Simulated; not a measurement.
# Cd2CaAs2, r2SCAN: a self-consistent calculation at fixed positions

Program: an electronic-structure code (development build), plane waves with its own PAW datasets. The cell is a known structure type with other elements put in, then strained and with its atoms displaced. It was generated, and needn't be a real material.

## Input

Lengths are in Å, energies in eV and positions fractional. Keys for the starting density, mixing and convergence are left out.

```yaml
crystal:
  lattice:
    - [2.269531, 3.894792, -0.037887]
    - [-2.185967, 3.846547, -0.042567]
    - [0.007694, -0.076359, 7.095421]
  atoms:
    - { symbol: Cd, position: [0.349423, 0.323939, 0.642123] }
    - { symbol: Cd, position: [0.707969, 0.620932, 0.356916] }
    - { symbol: Ca, position: [0.991918, 0.023017, 0.004383] }
    - { symbol: As, position: [0.327622, 0.370369, 0.251871] }
    - { symbol: As, position: [0.691627, 0.646743, 0.770085] }
kpoints:
  mp_grid: { grid: [5, 5, 3], shift: [0.0, 0.5, 0.5] }
magnetization:
  spin_polarized: false
scf:
  occupations: { method: gaussian, width: 0.0389 }
  lower_state_search: "off"
hamiltonian:
  pseudopotentials: { kind: paw }
  xc: r2scan
basis:
  ecutwfc: 500
```

## Result

- Free energy: -28090.6813 eV per cell, -5618.1363 eV per atom (its zero depends on the PAW datasets)
- Energy extrapolated to zero smearing: -28090.6813 eV per cell
- Valence electrons: 80
- k-points at the start of the run: 38
- Spin: not polarised

Electrons near each atom are the smooth valence density's integral over a sphere (radii in Å: Cd 1.40, Ca 1.40, As 1.40). The spheres may overlap, only waves up to 11 Å⁻¹ are summed, and the values aren't ionic charges.

| Atom | Electrons |
|---|---|
| Cd 1 | 18.73 |
| Cd 2 | 18.78 |
| Ca 3 | 8.38 |
| As 4 | 14.22 |
| As 5 | 14.16 |

Long-wave Fourier components of the smooth valence density, as its integral over the cell times exp(-iG·r), in electrons:

| h k l | d, Å | Re | Im |
|---|---|---|---|
| 0 0 1 | 7.094 | -12.7 | -0.39 |
| 1 0 0 | 3.897 | -16.2 | 3.32 |
| 1 1 0 | 3.869 | -17.8 | 0.63 |
| 0 1 0 | 3.825 | -26.5 | -3.30 |
| 0 0 2 | 3.547 | -22.2 | 2.66 |
| 1 0 -1 | 3.428 | 13.1 | 2.98 |
| 1 1 -1 | 3.428 | 14.4 | 0.22 |
| 1 0 1 | 3.404 | 13.7 | -2.18 |
| 0 1 -1 | 3.385 | 14.5 | -1.71 |
| 1 1 1 | 3.367 | 13.4 | -4.17 |
| 0 1 1 | 3.349 | 17.1 | 6.12 |
| 1 1 -2 | 2.643 | -7.72 | 0.18 |
| 1 0 -2 | 2.635 | 37.9 | -3.17 |
| 0 1 -2 | 2.617 | 40.1 | 4.40 |

This state isn't known to be the ground state.
